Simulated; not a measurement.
# Th4Se8, a composed functional: a self-consistent calculation at fixed positions

Program: an electronic-structure code (development build), plane waves with its own PAW datasets. The cell matches entry 9009201 of the Crystallography Open Database, at 1.001 times its volume per atom.

## Input

Lengths are in Å, energies in eV and positions fractional. Keys for the starting density, mixing and convergence are left out.

```yaml
crystal:
  lattice:
    - [9.067055, 0.0, 0.0]
    - [0.0, 7.612565, 0.0]
    - [0.0, 0.0, 4.42149]
  atoms:
    - { symbol: Th, position: [0.125, 0.25, 0.25] }
    - { symbol: Th, position: [0.875, 0.75, 0.75] }
    - { symbol: Th, position: [0.625, 0.25, 0.75] }
    - { symbol: Th, position: [0.375, 0.75, 0.25] }
    - { symbol: Se, position: [0.07, 0.88, 0.25] }
    - { symbol: Se, position: [0.93, 0.12, 0.75] }
    - { symbol: Se, position: [0.57, 0.62, 0.75] }
    - { symbol: Se, position: [0.43, 0.38, 0.25] }
    - { symbol: Se, position: [0.82, 0.47, 0.25] }
    - { symbol: Se, position: [0.18, 0.53, 0.75] }
    - { symbol: Se, position: [0.32, 0.03, 0.75] }
    - { symbol: Se, position: [0.68, 0.97, 0.25] }
kpoints:
  mp_grid: { grid: [2, 3, 4], shift: [0.5, 0.0, 0.5] }
magnetization:
  spin_polarized: false
scf:
  occupations: { method: cold, width: 0.0781 }
  lower_state_search: "off"
hamiltonian:
  pseudopotentials: { kind: paw }
  xc: { exchange: pbe, correlation: pbe }
basis:
  ecutwfc: 420
```

## Result

- Free energy: -96707.4325 eV per cell, -8058.9527 eV per atom (its zero depends on the PAW datasets)
- Energy extrapolated to zero smearing: -96707.4325 eV per cell
- Valence electrons: 176
- k-points at the start of the run: 4
- Spin: not polarised

Electrons near each atom are the smooth valence density's integral over a sphere (radii in Å: Th 1.40, Se 1.40). The spheres may overlap, only waves up to 11 Å⁻¹ are summed, and the values aren't ionic charges.

| Atom | Electrons |
|---|---|
| Th 1 | 8.48 |
| Th 2 | 8.48 |
| Th 3 | 8.48 |
| Th 4 | 8.48 |
| Se 5 | 15.26 |
| Se 6 | 15.26 |
| Se 7 | 15.26 |
| Se 8 | 15.26 |
| Se 9 | 15.06 |
| Se 10 | 15.06 |
| Se 11 | 15.06 |
| Se 12 | 15.06 |

Long-wave Fourier components of the smooth valence density, as its integral over the cell times exp(-iG·r), in electrons:

| h k l | d, Å | Re | Im |
|---|---|---|---|
| 1 1 0 | 5.830 | 13.9 | 0.00 |
| 1 -1 0 | 5.830 | 13.9 | 0.00 |
| 2 0 0 | 4.534 | 0.15 | 0.00 |
| 1 0 1 | 3.974 | 7.53 | 0.00 |
| 1 0 -1 | 3.974 | -7.53 | 0.00 |
| 2 1 0 | 3.895 | 10.8 | 0.00 |
| 2 -1 0 | 3.895 | -10.8 | 0.00 |
| 0 2 0 | 3.806 | 26.9 | 0.00 |
| 1 1 1 | 3.523 | 11.7 | 0.00 |
| 1 1 -1 | 3.523 | -11.7 | 0.00 |
| 1 -1 1 | 3.523 | -11.7 | 0.00 |
| 1 -1 -1 | 3.523 | 11.7 | 0.00 |
| 1 2 0 | 3.510 | 4.51 | 0.00 |
| 1 -2 0 | 3.510 | -4.51 | 0.00 |

This state isn't known to be the ground state.
